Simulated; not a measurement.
# La2Bi2, revPBE: a self-consistent calculation at fixed positions

Program: an electronic-structure code (development build), plane waves with its own PAW datasets. The cell is strained, with displaced atoms. It was generated, and needn't be a real material.

## Input

Lengths are in Å, energies in eV and positions fractional. Keys for the starting density, mixing and convergence are left out.

```yaml
crystal:
  lattice:
    - [-3.266676, -0.004623, 3.256048]
    - [3.272545, 0.015368, 3.261917]
    - [0.019991, 6.485111, 0.010746]
  atoms:
    - { symbol: La, position: [0.98686, 0.017887, 0.006804] }
    - { symbol: La, position: [0.518518, 0.546777, 0.517312] }
    - { symbol: Bi, position: [0.968802, 0.022496, 0.49973] }
    - { symbol: Bi, position: [0.505452, 0.482858, 0.009278] }
kpoints:
  mp_grid: { grid: [4, 4, 3], shift: [0.5, 0.0, 0.5] }
magnetization:
  spin_polarized: false
scf:
  occupations: { method: fermi_dirac }
  lower_state_search: "off"
hamiltonian:
  pseudopotentials: { kind: paw }
  xc: revpbe
basis:
  ecutwfc: 420
```

## Result

- Free energy: -37333.0445 eV per cell, -9333.2611 eV per atom (its zero depends on the PAW datasets)
- Energy extrapolated to zero smearing: -37333.0401 eV per cell
- Valence electrons: 52
- k-points at the start of the run: 24
- Spin: not polarised

Electrons near each atom are the smooth valence density's integral over a sphere (radii in Å: La 1.40, Bi 1.40). The spheres may overlap, only waves up to 11 Å⁻¹ are summed, and the values aren't ionic charges.

| Atom | Electrons |
|---|---|
| La 1 | 8.21 |
| La 2 | 8.22 |
| Bi 3 | 13.10 |
| Bi 4 | 13.09 |

Long-wave Fourier components of the smooth valence density, as its integral over the cell times exp(-iG·r), in electrons:

| h k l | d, Å | Re | Im |
|---|---|---|---|
| 0 0 1 | 6.485 | 0.02 | -0.21 |
| 0 1 0 | 4.620 | 0.20 | -1.60 |
| 1 0 0 | 4.612 | -0.18 | 3.97 |
| 0 1 1 | 3.775 | -9.08 | -2.15 |
| 1 0 -1 | 3.762 | -8.51 | -1.49 |
| 1 0 1 | 3.755 | -8.57 | -2.04 |
| 0 1 -1 | 3.751 | -8.53 | -1.62 |
| 1 -1 0 | 3.270 | 25.7 | 3.32 |
| 1 1 0 | 3.259 | 25.9 | -0.80 |
| 0 0 2 | 3.243 | 26.0 | -2.31 |
| 1 -1 -1 | 2.927 | 0.43 | -3.36 |
| 1 1 1 | 2.916 | 0.51 | 1.27 |
| 1 -1 1 | 2.912 | 0.23 | -3.75 |
| 1 1 -1 | 2.908 | 0.14 | 1.74 |

This state isn't known to be the ground state.
